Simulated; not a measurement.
# ScSnPd2, PBE: a self-consistent calculation at fixed positions

Program: an electronic-structure code (development build), plane waves with its own PAW datasets. The cell is a known structure type with other elements put in, at an estimated volume. It was generated, and needn't be a real material.

## Input

Lengths are in Å, energies in eV and positions fractional. Keys for the starting density, mixing and convergence are left out.

```yaml
crystal:
  lattice:
    - [0.0, 3.251703, 3.251703]
    - [3.251703, 0.0, 3.251703]
    - [3.251703, 3.251703, 0.0]
  atoms:
    - { symbol: Sc, position: [0.5, 0.5, 0.5] }
    - { symbol: Sn, position: [0.0, 0.0, 0.0] }
    - { symbol: Pd, position: [0.25, 0.25, 0.25] }
    - { symbol: Pd, position: [0.75, 0.75, 0.75] }
kpoints:
  mp_grid: { grid: [5, 5, 5], shift: [0.0, 0.0, 0.0] }
magnetization:
  spin_polarized: false
scf:
  occupations: { method: fermi_dirac }
  lower_state_search: "off"
hamiltonian:
  pseudopotentials: { kind: paw }
  xc: pbe
basis:
  ecutwfc: 420
```

## Result

- Free energy: -22109.1520 eV per cell, -5527.2880 eV per atom (its zero depends on the PAW datasets)
- Energy extrapolated to zero smearing: -22109.1141 eV per cell
- Valence electrons: 61
- k-points at the start of the run: 10
- Spin: not polarised

Electrons near each atom are the smooth valence density's integral over a sphere (radii in Å: Sc 1.40, Sn 1.40, Pd 1.40). The spheres may overlap, only waves up to 11 Å⁻¹ are summed, and the values aren't ionic charges.

| Atom | Electrons |
|---|---|
| Sc 1 | 9.64 |
| Sn 2 | 12.38 |
| Pd 3 | 17.41 |
| Pd 4 | 17.41 |

Long-wave Fourier components of the smooth valence density, as its integral over the cell times exp(-iG·r), in electrons:

| h k l | d, Å | Re | Im |
|---|---|---|---|
| 0 0 1 | 3.755 | 2.19 | 0.00 |
| 0 1 0 | 3.755 | 2.19 | 0.00 |
| 1 0 0 | 3.755 | 2.19 | 0.00 |
| 1 1 1 | 3.755 | 2.19 | 0.00 |
| 0 1 1 | 3.252 | -9.35 | 0.00 |
| 1 0 1 | 3.252 | -9.35 | 0.00 |
| 1 1 0 | 3.252 | -9.35 | 0.00 |
| 0 1 -1 | 2.299 | 28.9 | 0.00 |
| 1 0 -1 | 2.299 | 28.9 | 0.00 |
| 1 1 2 | 2.299 | 28.9 | 0.00 |
| 1 2 1 | 2.299 | 28.9 | 0.00 |
| 1 -1 0 | 2.299 | 28.9 | 0.00 |
| 2 1 1 | 2.299 | 28.9 | 0.00 |
| 0 1 2 | 1.961 | 1.12 | 0.00 |

This state isn't known to be the ground state.
